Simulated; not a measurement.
# Ba8Sb7AsLi8, a composed functional: a self-consistent calculation at fixed positions

Program: an electronic-structure code (development build), plane waves with its own PAW datasets. The cell is a crystal's, with a point defect. It was generated, and needn't be a real material.

## Input

Lengths are in Å, energies in eV and positions fractional. Keys for the starting density, mixing and convergence are left out.

```yaml
crystal:
  lattice:
    - [9.828537, 0.026147, -0.014449]
    - [-4.891624, 8.51153, -0.028633]
    - [4.900973, -0.025024, 8.982032]
  atoms:
    - { symbol: Ba, position: [0.037417, 0.969526, 0.976477] }
    - { symbol: Ba, position: [0.03721, 0.514806, 0.012335] }
    - { symbol: Ba, position: [0.482245, 0.010337, 0.061878] }
    - { symbol: Ba, position: [0.488386, 0.542468, 0.040448] }
    - { symbol: Ba, position: [0.262807, 0.997919, 0.480337] }
    - { symbol: Ba, position: [0.216707, 0.473943, 0.512076] }
    - { symbol: Ba, position: [0.743145, 0.015409, 0.494721] }
    - { symbol: Ba, position: [0.716415, 0.511742, 0.531795] }
    - { symbol: Sb, position: [0.209218, 0.160243, 0.263158] }
    - { symbol: As, position: [0.20383, 0.644658, 0.273079] }
    - { symbol: Sb, position: [0.720161, 0.198317, 0.238685] }
    - { symbol: Sb, position: [0.721112, 0.685031, 0.246355] }
    - { symbol: Sb, position: [0.300374, 0.33186, 0.74784] }
    - { symbol: Sb, position: [0.294834, 0.843766, 0.732762] }
    - { symbol: Sb, position: [0.783382, 0.317605, 0.741864] }
    - { symbol: Sb, position: [0.772641, 0.843242, 0.733016] }
    - { symbol: Li, position: [0.060287, 0.319111, 0.241238] }
    - { symbol: Li, position: [0.044872, 0.841935, 0.255034] }
    - { symbol: Li, position: [0.536096, 0.335426, 0.235499] }
    - { symbol: Li, position: [0.540489, 0.859732, 0.240804] }
    - { symbol: Li, position: [0.491211, 0.175266, 0.729894] }
    - { symbol: Li, position: [0.464086, 0.681031, 0.745288] }
    - { symbol: Li, position: [0.937114, 0.213922, 0.7941] }
    - { symbol: Li, position: [0.964794, 0.674662, 0.737433] }
kpoints:
  mp_grid: { grid: [3, 2, 2], shift: [0.0, 0.5, 0.5] }
magnetization:
  spin_polarized: false
scf:
  occupations: { method: fermi_dirac }
  lower_state_search: "off"
hamiltonian:
  pseudopotentials: { kind: paw }
  xc:
    exchange: { pbe: { weight: 1.0, kappa: 0.493, mu: 0.2536 } }
    correlation: { pbe: { weight: 1.0, beta: 0.0498 } }
basis:
  ecutwfc: 420
```

## Result

- Free energy: -99901.7318 eV per cell, -4162.5722 eV per atom (its zero depends on the PAW datasets)
- Energy extrapolated to zero smearing: -99901.7290 eV per cell
- Valence electrons: 224
- k-points at the start of the run: 6
- Spin: not polarised

Electrons near each atom are the smooth valence density's integral over a sphere (radii in Å: Ba 1.40, Sb 1.40, As 1.40, Li 1.40). The spheres may overlap, only waves up to 11 Å⁻¹ are summed, and the values aren't ionic charges.

| Atom | Electrons |
|---|---|
| Ba 1 | 7.38 |
| Ba 2 | 7.35 |
| Ba 3 | 7.40 |
| Ba 4 | 7.37 |
| Ba 5 | 7.37 |
| Ba 6 | 7.36 |
| Ba 7 | 7.37 |
| Ba 8 | 7.37 |
| Sb 9 | 13.30 |
| As 10 | 14.01 |
| Sb 11 | 13.23 |
| Sb 12 | 13.19 |
| Sb 13 | 13.20 |
| Sb 14 | 13.25 |
| Sb 15 | 13.25 |
| Sb 16 | 13.19 |
| Li 17 | 2.62 |
| Li 18 | 2.64 |
| Li 19 | 2.69 |
| Li 20 | 2.61 |
| Li 21 | 2.74 |
| Li 22 | 2.70 |
| Li 23 | 2.69 |
| Li 24 | 2.56 |

Long-wave Fourier components of the smooth valence density, as the integral over the cell of the density times exp(-iG·r), in electrons:

| h k l | d, Å | Re | Im |
|---|---|---|---|
| 0 0 1 | 8.989 | -6.10 | -4.02 |
| 0 1 0 | 8.524 | 0.87 | -0.63 |
| 1 0 0 | 7.730 | -2.60 | -3.75 |
| 1 0 1 | 7.690 | -2.85 | -1.29 |
| 1 -1 1 | 7.686 | -0.94 | 0.48 |
| 1 -1 0 | 7.676 | -3.12 | 0.80 |
| 0 1 -1 | 6.212 | -1.48 | -0.22 |
| 0 1 1 | 6.160 | -0.08 | 2.27 |
| 1 0 -1 | 4.920 | 4.10 | 0.73 |
| 2 -1 1 | 4.914 | 1.80 | -14.7 |
| 1 -1 2 | 4.901 | 0.37 | 3.31 |
| 1 -1 -1 | 4.893 | 1.13 | -1.22 |
| 1 0 2 | 4.889 | 13.0 | 7.55 |
| 1 1 0 | 4.766 | -1.29 | 1.52 |

This state isn't known to be the ground state.
